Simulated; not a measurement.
# SeK2Cl6, revPBE with spin-orbit coupling: a self-consistent calculation at fixed positions

Program: an electronic-structure code (development build), plane waves with its own PAW datasets. The cell is a known structure type with other elements put in, at an estimated volume. It was generated, and needn't be a real material.

## Input

Lengths are in Å, energies in eV and positions fractional. Keys for the starting density, mixing and convergence are left out.

```yaml
crystal:
  lattice:
    - [0.0, 7.096373, 0.0]
    - [7.096373, 0.0, 0.0]
    - [3.548186, 3.548186, -5.017937]
  atoms:
    - { symbol: Se, position: [0.0, 0.0, 0.0] }
    - { symbol: K, position: [0.25, 0.75, 0.5] }
    - { symbol: K, position: [0.75, 0.25, 0.5] }
    - { symbol: Cl, position: [0.25, 0.25, 0.5] }
    - { symbol: Cl, position: [0.75, 0.75, 0.5] }
    - { symbol: Cl, position: [0.251, 0.251, 0.0] }
    - { symbol: Cl, position: [0.251, 0.749, 0.0] }
    - { symbol: Cl, position: [0.749, 0.749, 0.0] }
    - { symbol: Cl, position: [0.749, 0.251, 0.0] }
kpoints:
  mp_grid: { grid: [3, 3, 4], shift: [0.0, 0.0, 0.5] }
magnetization:
  noncollinear: true
  spin_orbit: true
scf:
  occupations: { method: methfessel_paxton, width: 0.0798 }
hamiltonian:
  pseudopotentials: { kind: paw_fr }
  xc: revpbe
basis:
  ecutwfc: 420
```

## Result

- Free energy: -15058.2303 eV per cell, -1673.1367 eV per atom (its zero depends on the PAW datasets)
- Energy extrapolated to zero smearing: -15058.2303 eV per cell
- Valence electrons: 76
- k-points at the start of the run: 12
- Spin: spinor wavefunctions, with every site's spin moment under 0.01 μB

Electrons near each atom are the smooth valence density's integral over a sphere (radii in Å: Se 1.40, K 1.40, Cl 1.28). The spheres may overlap, only waves up to 11 Å⁻¹ are summed, and the values aren't ionic charges.

| Atom | Electrons |
|---|---|
| Se 1 | 14.59 |
| K 2 | 7.78 |
| K 3 | 7.78 |
| Cl 4 | 6.15 |
| Cl 5 | 6.15 |
| Cl 6 | 6.15 |
| Cl 7 | 6.15 |
| Cl 8 | 6.15 |
| Cl 9 | 6.15 |

Long-wave Fourier components of the smooth valence density, as the integral over the cell of the density times exp(-iG·r), in electrons:

| h k l | d, Å | Re | Im |
|---|---|---|---|
| 0 1 0 | 5.794 | 13.8 | 0.00 |
| 0 1 1 | 5.794 | 13.8 | 0.00 |
| 1 0 0 | 5.794 | 13.8 | 0.00 |
| 1 0 1 | 5.794 | 13.8 | 0.00 |
| 0 0 1 | 5.018 | 10.5 | 0.00 |
| 1 1 1 | 5.018 | 10.5 | 0.00 |
| 1 -1 0 | 5.018 | 10.5 | 0.00 |
| 1 1 2 | 3.548 | 14.4 | 0.00 |
| 1 -1 1 | 3.548 | 14.4 | 0.00 |
| 1 -1 -1 | 3.548 | 14.4 | 0.00 |
| 1 1 0 | 3.548 | 14.4 | 0.00 |
| 0 2 1 | 3.548 | 14.4 | 0.00 |
| 2 0 1 | 3.548 | 14.4 | 0.00 |
| 0 1 2 | 3.026 | 10.6 | 0.00 |

This state isn't known to be the ground state.
